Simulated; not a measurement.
# Ba3Bi3Na3, PBE0: a self-consistent calculation at fixed positions

Program: an electronic-structure code (development build), plane waves with its own PAW datasets. The cell is strained, with displaced atoms. It was generated, and needn't be a real material.

## Input

Lengths are in Å, energies in eV and positions fractional. Keys for the starting density, mixing and convergence are left out.

```yaml
crystal:
  lattice:
    - [4.245557, 7.484937, -0.066884]
    - [-4.277676, 7.503481, -0.006257]
    - [-0.035927, -0.025024, 5.112639]
  atoms:
    - { symbol: Ba, position: [0.419155, 0.582814, 0.02486] }
    - { symbol: Ba, position: [0.592386, 0.984225, 0.982396] }
    - { symbol: Ba, position: [0.018618, 0.40313, 0.997406] }
    - { symbol: Bi, position: [0.003557, 0.999726, 0.000448] }
    - { symbol: Na, position: [0.251426, 0.000943, 0.499392] }
    - { symbol: Na, position: [0.981955, 0.746258, 0.457797] }
    - { symbol: Na, position: [0.751979, 0.273427, 0.525607] }
    - { symbol: Bi, position: [0.648037, 0.687573, 0.531499] }
    - { symbol: Bi, position: [0.355806, 0.310618, 0.477232] }
kpoints:
  mp_grid: { grid: [1, 1, 2], shift: [0, 0, 0] }
magnetization:
  spin_polarized: false
scf:
  occupations: { method: gaussian, width: 0.0292 }
hamiltonian:
  pseudopotentials: { kind: paw }
  xc: pbe0
basis:
  ecutwfc: 420
```

## Result

The hybrid ran on the mesh above. Its free energy and density were then corrected to a 3×3×4 mesh, by adding the change that a PBE run showed between the two meshes.

- Free energy: -59519.5466 eV per cell, -6613.2830 eV per atom (its zero depends on the PAW datasets)
- Valence electrons: 102
- k-points at the start of the run: 2
- Spin: not polarised

Electrons near each atom are the smooth valence density's integral over a sphere (radii in Å: Ba 1.40, Bi 1.40, Na 1.40). The spheres may overlap, only waves up to 11 Å⁻¹ are summed, and the values aren't ionic charges.

| Atom | Electrons |
|---|---|
| Ba 1 | 7.34 |
| Ba 2 | 7.36 |
| Ba 3 | 7.33 |
| Bi 4 | 12.94 |
| Na 5 | 8.30 |
| Na 6 | 8.26 |
| Na 7 | 8.27 |
| Bi 8 | 13.01 |
| Bi 9 | 12.98 |

Long-wave Fourier components of the smooth valence density, as the integral over the cell of the density times exp(-iG·r), in electrons:

| h k l | d, Å | Re | Im |
|---|---|---|---|
| 1 1 0 | 7.494 | 0.61 | -1.76 |
| 0 1 0 | 7.423 | 4.71 | 0.19 |
| 1 0 0 | 7.394 | -0.36 | 0.40 |
| 0 0 1 | 5.112 | -15.5 | -0.40 |
| 1 2 0 | 4.318 | 15.3 | -6.17 |
| 2 1 0 | 4.302 | 17.1 | 4.40 |
| 1 -1 0 | 4.261 | 19.4 | -4.70 |
| 1 1 -1 | 4.242 | 6.11 | 1.37 |
| 1 0 -1 | 4.239 | 17.3 | 0.63 |
| 0 1 1 | 4.225 | 8.94 | 1.21 |
| 1 1 1 | 4.204 | 16.0 | 0.63 |
| 0 1 -1 | 4.196 | 8.58 | -0.45 |
| 1 0 1 | 4.172 | 7.81 | -3.24 |
| 2 2 0 | 3.747 | 3.10 | -4.35 |

This state isn't known to be the ground state.
